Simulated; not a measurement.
# Hg15Y8, r2SCAN: a self-consistent calculation at fixed positions

Program: an electronic-structure code (development build), plane waves with its own PAW datasets. The cell is a crystal's, with a point defect. It was generated, and needn't be a real material.

## Input

Lengths are in Å, energies in eV and positions fractional. Keys for the starting density, mixing and convergence are left out.

```yaml
crystal:
  lattice:
    - [2.382852, 4.172629, -6.885355]
    - [-7.416615, 4.235782, -0.055205]
    - [2.490186, 4.175314, 6.924316]
  atoms:
    - { symbol: Hg, position: [0.127359, 0.143864, 0.37292] }
    - { symbol: Hg, position: [0.105192, 0.63752, 0.900718] }
    - { symbol: Hg, position: [0.604231, 0.162011, 0.862464] }
    - { symbol: Hg, position: [0.359043, 0.126098, 0.100245] }
    - { symbol: Hg, position: [0.639929, 0.659512, 0.377722] }
    - { symbol: Hg, position: [0.386797, 0.656182, 0.621617] }
    - { symbol: Hg, position: [0.859644, 0.679563, 0.156261] }
    - { symbol: Hg, position: [0.129214, 0.292389, 0.841335] }
    - { symbol: Hg, position: [0.131089, 0.81463, 0.430009] }
    - { symbol: Hg, position: [0.642967, 0.35176, 0.393825] }
    - { symbol: Hg, position: [0.399161, 0.359889, 0.596422] }
    - { symbol: Hg, position: [0.611336, 0.823264, 0.873561] }
    - { symbol: Hg, position: [0.332864, 0.847164, 0.089791] }
    - { symbol: Hg, position: [0.895856, 0.318064, 0.15306] }
    - { symbol: Hg, position: [0.878663, 0.801266, 0.610647] }
    - { symbol: "Y", position: [0.990754, 0.018513, 0.990273] }
    - { symbol: "Y", position: [0.007218, 0.475419, 0.505324] }
    - { symbol: "Y", position: [0.48102, 0.006842, 0.49539] }
    - { symbol: "Y", position: [0.242949, 0.020373, 0.724497] }
    - { symbol: "Y", position: [0.473405, 0.485812, 0.967938] }
    - { symbol: "Y", position: [0.190332, 0.471572, 0.235445] }
    - { symbol: "Y", position: [0.738261, 0.995656, 0.258554] }
    - { symbol: "Y", position: [0.74582, 0.493905, 0.7305] }
kpoints:
  mp_grid: { grid: [3, 2, 3], shift: [0.0, 0.0, 0.5] }
magnetization:
  spin_polarized: false
scf:
  occupations: { method: fermi_dirac }
  lower_state_search: "off"
hamiltonian:
  pseudopotentials: { kind: paw }
  xc: r2scan
basis:
  ecutwfc: 500
```

## Result

- Free energy: -238301.2377 eV per cell, -10360.9234 eV per atom (its zero depends on the PAW datasets)
- Energy extrapolated to zero smearing: -238301.0097 eV per cell
- Valence electrons: 388
- k-points at the start of the run: 10
- Spin: not polarised

Electrons near each atom are the smooth valence density's integral over a sphere (radii in Å: Hg 1.40, Y 1.40). The spheres may overlap, only waves up to 11 Å⁻¹ are summed, and the values aren't ionic charges.

| Atom | Electrons |
|---|---|
| Hg 1 | 18.81 |
| Hg 2 | 18.73 |
| Hg 3 | 18.70 |
| Hg 4 | 18.88 |
| Hg 5 | 18.78 |
| Hg 6 | 18.88 |
| Hg 7 | 18.68 |
| Hg 8 | 18.77 |
| Hg 9 | 18.80 |
| Hg 10 | 18.72 |
| Hg 11 | 18.84 |
| Hg 12 | 18.70 |
| Hg 13 | 18.84 |
| Hg 14 | 18.81 |
| Hg 15 | 18.75 |
| Y 16 | 8.75 |
| Y 17 | 8.85 |
| Y 18 | 8.77 |
| Y 19 | 8.89 |
| Y 20 | 8.72 |
| Y 21 | 8.87 |
| Y 22 | 8.74 |
| Y 23 | 8.82 |

Long-wave Fourier components of the smooth valence density, as its integral over the cell times exp(-iG·r), in electrons:

| h k l | d, Å | Re | Im |
|---|---|---|---|
| 0 1 0 | 8.540 | -9.38 | 14.0 |
| 0 0 1 | 7.948 | -1.38 | -5.57 |
| 1 0 0 | 7.889 | -6.19 | -16.8 |
| 1 0 -1 | 6.904 | -8.78 | 19.5 |
| 0 1 -1 | 5.863 | 28.4 | -4.41 |
| 1 -1 0 | 5.795 | 9.01 | -25.9 |
| 1 1 0 | 5.794 | -22.6 | -10.8 |
| 0 1 1 | 5.775 | 14.2 | -19.4 |
| 1 1 -1 | 5.404 | 5.72 | -0.93 |
| 1 -1 -1 | 5.335 | -19.0 | 12.2 |
| 1 0 1 | 4.833 | 20.0 | -25.0 |
| 0 2 0 | 4.270 | -49.2 | -0.28 |
| 1 -1 1 | 4.223 | -58.3 | 24.7 |
| 1 1 1 | 4.189 | -64.4 | -8.60 |

This state isn't known to be the ground state.
